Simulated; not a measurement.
# PdLi2O2, a composed functional: a self-consistent calculation at fixed positions

Program: an electronic-structure code (development build), plane waves with its own PAW datasets. The cell matches entry 1528454 of the Crystallography Open Database, at 1.040 times its volume per atom.

## Input

Lengths are in Å, energies in eV and positions fractional. Keys for the starting density, mixing and convergence are left out.

```yaml
crystal:
  lattice:
    - [0.0, 3.014283, 0.0]
    - [3.789384, 0.0, 0.0]
    - [1.894692, 1.507141, -4.738756]
  atoms:
    - { symbol: Pd, position: [0.0, 0.0, 0.0], spin: 1.0 }
    - { symbol: Li, position: [0.265, 0.265, 0.47] }
    - { symbol: Li, position: [0.735, 0.735, 0.53] }
    - { symbol: O, position: [0.643, 0.143, 0.714] }
    - { symbol: O, position: [0.357, 0.857, 0.286] }
kpoints:
  mp_grid: { grid: [4, 3, 2], shift: [0, 0, 0] }
magnetization:
  spin_polarized: true
scf:
  occupations: { method: cold, width: 0.1011 }
hamiltonian:
  pseudopotentials: { kind: paw }
  xc:
    exchange: pbe
    correlation: pbe
    exx: { coeff: 0.177, omega: 0.119 }
basis:
  ecutwfc: 420
```

## Result

The hybrid ran on the mesh above. Its free energy and density were then corrected to a 6×5×4 mesh, by adding the change that a PBE run showed between the two meshes.

- Free energy: -8520.3461 eV per cell, -1704.0692 eV per atom (its zero depends on the PAW datasets)
- Valence electrons: 36
- k-points at the start of the run: 14
- Spin: collinear, with every site's spin moment under 0.01 μB

Electrons near each atom are the smooth valence density's integral over a sphere (radii in Å: Pd 1.40, Li 1.40, O 0.95). The spheres may overlap, only waves up to 11 Å⁻¹ are summed, and the values aren't ionic charges.

| Atom | Electrons |
|---|---|
| Pd 1 | 17.62 |
| Li 2 | 3.75 |
| Li 3 | 3.75 |
| O 4 | 5.73 |
| O 5 | 5.73 |

Long-wave Fourier components of the smooth valence density, as its integral over the cell times exp(-iG·r), in electrons:

| h k l | d, Å | Re | Im |
|---|---|---|---|
| 0 0 1 | 4.739 | 7.82 | 0.00 |
| 0 1 0 | 3.519 | 18.6 | 0.00 |
| 0 1 1 | 3.519 | 18.6 | 0.00 |
| 1 0 0 | 2.873 | 5.47 | 0.00 |
| 1 0 1 | 2.873 | 5.47 | 0.00 |
| 0 1 2 | 2.426 | 3.47 | 0.00 |
| 0 1 -1 | 2.426 | 3.47 | 0.00 |
| 0 0 2 | 2.369 | 5.85 | 0.00 |
| 1 -1 0 | 2.359 | 5.15 | 0.00 |
| 1 1 1 | 2.359 | 5.15 | 0.00 |
| 1 0 2 | 2.181 | 15.6 | 0.00 |
| 1 0 -1 | 2.181 | 15.6 | 0.00 |
| 1 -1 -1 | 2.112 | 6.51 | 0.00 |
| 1 1 0 | 2.112 | 6.51 | 0.00 |

This state isn't known to be the ground state.
